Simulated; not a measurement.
# Ni2Si2Gd2, r2SCAN: a self-consistent calculation at fixed positions

Program: an electronic-structure code (development build), plane waves with its own PAW datasets. The cell is a known structure type with other elements put in, then strained and with its atoms displaced. It was generated, and needn't be a real material.

## Input

Lengths are in Å, energies in eV and positions fractional. Keys for the starting density, mixing and convergence are left out.

```yaml
crystal:
  lattice:
    - [4.061058, -0.050115, -0.040208]
    - [-0.050115, 3.999143, -0.087008]
    - [-0.063458, -0.13732, 6.162228]
  atoms:
    - { symbol: Ni, position: [0.739202, 0.263811, 0.986162] }
    - { symbol: Ni, position: [0.258411, 0.759035, 0.99622] }
    - { symbol: Si, position: [0.237646, 0.254671, 0.173092] }
    - { symbol: Si, position: [0.743132, 0.749641, 0.817102] }
    - { symbol: Gd, position: [0.246695, 0.232211, 0.682375] }
    - { symbol: Gd, position: [0.751325, 0.761628, 0.306228] }
kpoints:
  mp_grid: { grid: [5, 5, 3], shift: [0.0, 0.5, 0.5] }
magnetization:
  spin_polarized: false
scf:
  occupations: { method: fermi_dirac }
  lower_state_search: standard
hamiltonian:
  pseudopotentials: { kind: paw }
  xc: r2scan
basis:
  ecutwfc: 500
```

## Result

- Free energy: -31649.0269 eV per cell, -5274.8378 eV per atom (its zero depends on the PAW datasets)
- Energy extrapolated to zero smearing: -31648.8676 eV per cell
- Valence electrons: 80
- k-points at the start of the run: 38
- Spin: not polarised

Electrons near each atom are the smooth valence density's integral over a sphere (radii in Å: Ni 1.38, Si 1.40, Gd 1.40). The spheres may overlap, only waves up to 11 Å⁻¹ are summed, and the values aren't ionic charges.

| Atom | Electrons |
|---|---|
| Ni 1 | 18.27 |
| Ni 2 | 18.27 |
| Si 3 | 3.80 |
| Si 4 | 3.84 |
| Gd 5 | 16.00 |
| Gd 6 | 15.99 |

Long-wave Fourier components of the smooth valence density, as its integral over the cell times exp(-iG·r), in electrons:

| h k l | d, Å | Re | Im |
|---|---|---|---|
| 0 0 1 | 6.157 | 24.4 | 1.52 |
| 1 0 0 | 4.059 | -1.41 | -0.01 |
| 0 1 0 | 3.995 | 1.84 | 0.08 |
| 1 0 -1 | 3.422 | -19.8 | 0.78 |
| 0 1 -1 | 3.421 | -20.9 | 0.41 |
| 1 0 1 | 3.357 | 15.9 | 0.47 |
| 0 1 1 | 3.285 | 18.0 | 1.07 |
| 0 0 2 | 3.078 | 10.3 | 1.84 |
| 1 -1 0 | 2.885 | -4.39 | -2.23 |
| 1 1 0 | 2.812 | 4.85 | -2.31 |
| 1 -1 1 | 2.629 | -30.2 | -3.48 |
| 1 1 -1 | 2.603 | 29.7 | -3.11 |
| 1 -1 -1 | 2.595 | -33.0 | -0.19 |
| 1 1 1 | 2.514 | 32.7 | 0.23 |

This state isn't known to be the ground state.
